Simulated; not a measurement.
# Ag3Cd3Ce3, a composed functional: a self-consistent calculation at fixed positions

Program: an electronic-structure code (development build), plane waves with its own PAW datasets. The cell is a known structure type with other elements put in, then strained and with its atoms displaced. It was generated, and needn't be a real material.

## Input

Lengths are in Å, energies in eV and positions fractional. Keys for the starting density, mixing and convergence are left out.

```yaml
crystal:
  lattice:
    - [7.809706, -0.024925, -0.003629]
    - [-3.926439, 6.631959, -0.183004]
    - [-0.0019, -0.111762, 4.422582]
  atoms:
    - { symbol: Ag, position: [0.019495, 0.006824, 0.017641] }
    - { symbol: Cd, position: [0.74363, 0.985096, 0.569573] }
    - { symbol: Cd, position: [0.236997, 0.245092, 0.4777] }
    - { symbol: Cd, position: [0.018587, 0.747962, 0.486143] }
    - { symbol: Ag, position: [0.33235, 0.681877, 0.547279] }
    - { symbol: Ag, position: [0.665393, 0.327912, 0.539239] }
    - { symbol: Ce, position: [0.419978, 0.007425, 0.026758] }
    - { symbol: Ce, position: [0.619489, 0.623278, 0.002157] }
    - { symbol: Ce, position: [0.011636, 0.404439, 0.001078] }
kpoints:
  mp_grid: { grid: [3, 3, 4], shift: [0.0, 0.0, 0.5] }
magnetization:
  spin_polarized: false
scf:
  occupations: { method: methfessel_paxton, width: 0.2037 }
  lower_state_search: "off"
hamiltonian:
  pseudopotentials: { kind: paw }
  xc:
    exchange: { pbe: { weight: 1.0, kappa: 0.652, mu: 0.2251 } }
    correlation: { pbe: { weight: 1.0, beta: 0.0634 } }
basis:
  ecutwfc: 420
```

## Result

- Free energy: -67282.6091 eV per cell, -7475.8455 eV per atom (its zero depends on the PAW datasets)
- Energy extrapolated to zero smearing: -67282.6579 eV per cell
- Valence electrons: 153
- k-points at the start of the run: 18
- Spin: not polarised

Electrons near each atom are the smooth valence density's integral over a sphere (radii in Å: Ag 1.40, Cd 1.40, Ce 1.40). The spheres may overlap, only waves up to 11 Å⁻¹ are summed, and the values aren't ionic charges.

| Atom | Electrons |
|---|---|
| Ag 1 | 18.18 |
| Cd 2 | 18.82 |
| Cd 3 | 18.79 |
| Cd 4 | 18.79 |
| Ag 5 | 18.16 |
| Ag 6 | 18.10 |
| Ce 7 | 9.27 |
| Ce 8 | 9.25 |
| Ce 9 | 9.25 |

Long-wave Fourier components of the smooth valence density, as its integral over the cell times exp(-iG·r), in electrons:

| h k l | d, Å | Re | Im |
|---|---|---|---|
| 1 -1 0 | 6.744 | 8.83 | 0.16 |
| 1 0 0 | 6.706 | 12.9 | -3.11 |
| 0 1 0 | 6.613 | 15.3 | 2.29 |
| 0 0 1 | 4.418 | -39.9 | 8.52 |
| 2 -1 0 | 3.905 | 20.2 | -17.6 |
| 1 -2 0 | 3.850 | 22.4 | 20.2 |
| 1 1 0 | 3.828 | 16.8 | 13.6 |
| 0 1 -1 | 3.767 | 11.5 | -2.06 |
| 1 -1 1 | 3.740 | 3.25 | -5.76 |
| 1 0 -1 | 3.737 | 17.5 | 8.37 |
| 1 -1 -1 | 3.652 | 20.6 | 7.56 |
| 1 0 1 | 3.643 | 0.01 | -4.29 |
| 0 1 1 | 3.586 | 6.94 | -1.18 |
| 2 -2 0 | 3.372 | -1.98 | 3.59 |

This state isn't known to be the ground state.
